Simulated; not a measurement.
# In2Ho2, PBE: a self-consistent calculation at fixed positions

Program: an electronic-structure code (development build), plane waves with its own PAW datasets. The cell is a crystal's, with a point defect. It was generated, and needn't be a real material.

## Input

Lengths are in Å, energies in eV and positions fractional. Keys for the starting density, mixing and convergence are left out.

```yaml
crystal:
  lattice:
    - [7.441638, 0.006987, -0.036868]
    - [0.003493, 3.709904, -0.005307]
    - [-0.018434, -0.005307, 3.762818]
  atoms:
    - { symbol: In, position: [0.014924, 0.038772, 0.988737] }
    - { symbol: Ho, position: [0.494702, 0.042344, 0.994943], spin: 4.0 }
    - { symbol: In, position: [0.260122, 0.49534, 0.518043] }
    - { symbol: Ho, position: [0.731058, 0.52451, 0.487317], spin: 4.0 }
kpoints:
  mp_grid: { grid: [3, 5, 5], shift: [0.0, 0.0, 0.0] }
magnetization:
  spin_polarized: true
scf:
  occupations: { method: fermi_dirac }
hamiltonian:
  pseudopotentials: { kind: paw }
  xc: pbe
basis:
  ecutwfc: 420
```

## Result

- Free energy: -33834.6247 eV per cell, -8458.6562 eV per atom (its zero depends on the PAW datasets)
- Energy extrapolated to zero smearing: -33834.4898 eV per cell
- Valence electrons: 68
- k-points at the start of the run: 38
- Spin: collinear
- Total spin moment of the cell: about 7.5 μB

Electrons near each atom are the smooth valence density's integral over a sphere (radii in Å: In 1.40, Ho 1.40). The spheres may overlap, only waves up to 11 Å⁻¹ are summed, and the values aren't ionic charges. The spin moments are the program's own, from other spheres that don't overlap.

| Atom | Electrons | Spin moment, μB |
|---|---|---|
| In 1 | 11.43 | 0.01 |
| Ho 2 | 19.04 | 3.61 |
| In 3 | 11.50 | 0.00 |
| Ho 4 | 18.98 | 3.59 |

Long-wave Fourier components of the smooth valence density, as its integral over the cell times exp(-iG·r), in electrons:

| h k l | d, Å | Re | Im |
|---|---|---|---|
| 1 0 0 | 7.441 | -10.6 | 5.65 |
| 0 0 1 | 3.763 | 0.10 | 0.93 |
| 2 0 0 | 3.721 | 0.33 | -3.15 |
| 0 1 0 | 3.710 | -0.60 | -4.11 |
| 1 0 -1 | 3.371 | -6.15 | -7.59 |
| 1 0 1 | 3.345 | -1.83 | -7.17 |
| 1 1 0 | 3.323 | -6.46 | -5.56 |
| 1 -1 0 | 3.318 | -0.95 | -8.70 |
| 2 0 -1 | 2.659 | 37.7 | 0.58 |
| 0 1 -1 | 2.646 | 36.6 | -7.54 |
| 0 1 1 | 2.638 | 37.3 | -5.45 |
| 2 0 1 | 2.633 | 36.9 | 2.69 |
| 2 1 0 | 2.630 | 36.9 | -4.80 |
| 2 -1 0 | 2.625 | 36.0 | 8.00 |

This state isn't known to be the ground state. An open f shell has many self-consistent states, and a run often ends in a higher one.
